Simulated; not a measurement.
# O8Yb2P2, a composed functional: a self-consistent calculation at fixed positions

Program: an electronic-structure code (development build), plane waves with its own PAW datasets. The cell is disordered. It was generated, and needn't be a real material.

## Input

Lengths are in Å, energies in eV and positions fractional. Keys for the starting density, mixing and convergence are left out.

```yaml
crystal:
  lattice:
    - [5.795092, -0.836834, 0.109205]
    - [0.593119, 5.194683, -0.947555]
    - [1.019048, 0.897015, 4.412867]
  atoms:
    - { symbol: O, position: [0.130887, 0.462359, 0.220251] }
    - { symbol: O, position: [0.990449, 0.21129, 0.094405] }
    - { symbol: O, position: [0.672187, 0.7215, 0.947347] }
    - { symbol: O, position: [0.394413, 0.499714, 0.969277] }
    - { symbol: O, position: [0.68882, 0.401564, 0.908761] }
    - { symbol: O, position: [0.155457, 0.726972, 0.410201] }
    - { symbol: O, position: [0.389469, 0.794269, 0.112231] }
    - { symbol: O, position: [0.178826, 0.369761, 0.792392] }
    - { symbol: Yb, position: [0.890154, 0.05733, 0.626833] }
    - { symbol: Yb, position: [0.565213, 0.495215, 0.434995] }
    - { symbol: P, position: [0.315193, 0.884003, 0.717001] }
    - { symbol: P, position: [0.304101, 0.138967, 0.198849] }
kpoints:
  mp_grid: { grid: [3, 4, 4], shift: [0.0, 0.0, 0.0] }
magnetization:
  spin_polarized: false
scf:
  occupations: { method: gaussian, width: 0.1428 }
  lower_state_search: standard
hamiltonian:
  pseudopotentials: { kind: paw }
  xc: { exchange: r2scan, correlation: pbe }
basis:
  ecutwfc: 500
```

## Result

- Free energy: -33645.8253 eV per cell, -2803.8188 eV per atom (its zero depends on the PAW datasets)
- Energy extrapolated to zero smearing: -33645.7898 eV per cell
- Valence electrons: 106
- k-points at the start of the run: 26
- Spin: not polarised

Electrons near each atom are the smooth valence density's integral over a sphere (radii in Å: O 0.95, Yb 1.40, P 1.39). The spheres may overlap, only waves up to 11 Å⁻¹ are summed, and the values aren't ionic charges.

| Atom | Electrons |
|---|---|
| O 1 | 5.57 |
| O 2 | 5.56 |
| O 3 | 5.56 |
| O 4 | 5.57 |
| O 5 | 5.56 |
| O 6 | 5.58 |
| O 7 | 5.68 |
| O 8 | 5.51 |
| Yb 9 | 22.02 |
| Yb 10 | 22.03 |
| P 11 | 4.55 |
| P 12 | 4.82 |

Long-wave Fourier components of the smooth valence density, as its integral over the cell times exp(-iG·r), in electrons:

| h k l | d, Å | Re | Im |
|---|---|---|---|
| 1 0 0 | 5.722 | -4.18 | 4.82 |
| 0 1 0 | 5.304 | -14.1 | -6.03 |
| 0 0 1 | 4.509 | -11.0 | 3.04 |
| 1 -1 0 | 3.975 | 24.5 | 18.9 |
| 1 0 1 | 3.971 | -14.0 | 0.88 |
| 1 1 0 | 3.809 | 35.5 | -8.53 |
| 0 1 1 | 3.527 | 3.21 | 17.0 |
| 0 1 -1 | 3.350 | -9.29 | -15.2 |
| 1 0 -1 | 3.227 | 9.42 | -20.0 |
| 1 1 1 | 3.204 | -31.1 | -3.41 |
| 1 -1 1 | 3.154 | -21.3 | 11.8 |
| 2 0 0 | 2.861 | 8.15 | -3.23 |
| 1 -1 -1 | 2.835 | -1.69 | -1.86 |
| 1 1 -1 | 2.685 | -17.0 | -11.1 |

This state isn't known to be the ground state.
